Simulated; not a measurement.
# As2Eu2Ni2F2, r2SCAN: a self-consistent calculation at fixed positions

Program: an electronic-structure code (development build), plane waves with its own PAW datasets. The cell is disordered. It was generated, and needn't be a real material.

## Input

Lengths are in Å, energies in eV and positions fractional. Keys for the starting density, mixing and convergence are left out.

```yaml
crystal:
  lattice:
    - [5.027673, -0.058676, -0.679925]
    - [-0.186985, 6.912525, -0.068132]
    - [-0.8287, -0.373797, 5.259915]
  atoms:
    - { symbol: As, position: [0.632322, 0.603744, 0.875558] }
    - { symbol: As, position: [0.214819, 0.787805, 0.610502] }
    - { symbol: Eu, position: [0.826775, 0.058438, 0.823756] }
    - { symbol: Eu, position: [0.229103, 0.303949, 0.456272] }
    - { symbol: Ni, position: [0.554111, 0.774808, 0.310222] }
    - { symbol: Ni, position: [0.15412, 0.545191, 0.961478] }
    - { symbol: F, position: [0.477765, 0.061123, 0.132405] }
    - { symbol: F, position: [0.956592, 0.785596, 0.179349] }
kpoints:
  mp_grid: { grid: [4, 3, 4], shift: [0.0, 0.5, 0.0] }
magnetization:
  spin_polarized: false
scf:
  occupations: { method: gaussian, width: 0.2945 }
  lower_state_search: standard
hamiltonian:
  pseudopotentials: { kind: paw }
  xc: r2scan
basis:
  ecutwfc: 500
```

## Result

- Free energy: -40584.0198 eV per cell, -5073.0025 eV per atom (its zero depends on the PAW datasets)
- Valence electrons: 114
- Spin: not polarised

Electrons near each atom are the smooth valence density's integral over a sphere (radii in Å: As 1.40, Eu 1.40, Ni 1.38, F 0.96). The spheres may overlap, only waves up to 11 Å⁻¹ are summed, and the values aren't ionic charges.

| Atom | Electrons |
|---|---|
| As 1 | 13.97 |
| As 2 | 13.93 |
| Eu 3 | 14.64 |
| Eu 4 | 14.67 |
| Ni 5 | 17.16 |
| Ni 6 | 17.31 |
| F 7 | 6.66 |
| F 8 | 6.69 |

Long-wave Fourier components of the smooth valence density, as its integral over the cell times exp(-iG·r), in electrons:

| h k l | d, Å | Re | Im |
|---|---|---|---|
| 0 1 0 | 6.883 | -4.86 | 28.0 |
| 0 0 1 | 5.096 | 9.30 | 3.93 |
| 1 0 0 | 4.854 | -4.30 | -11.6 |
| 0 1 -1 | 4.284 | -15.9 | 9.61 |
| 1 0 -1 | 4.167 | 8.47 | 1.94 |
| 1 -1 0 | 4.087 | 1.62 | 26.3 |
| 0 1 1 | 3.930 | -5.60 | -0.61 |
| 1 1 0 | 3.857 | -8.27 | 6.90 |
| 1 1 -1 | 3.598 | 7.23 | -12.9 |
| 1 -1 -1 | 3.532 | -8.16 | 6.02 |
| 0 2 0 | 3.441 | -9.54 | -10.6 |
| 1 0 1 | 3.096 | 3.47 | 27.5 |
| 0 2 -1 | 2.979 | 19.4 | -49.9 |
| 1 -1 1 | 2.928 | -6.29 | -2.00 |

This state isn't known to be the ground state.
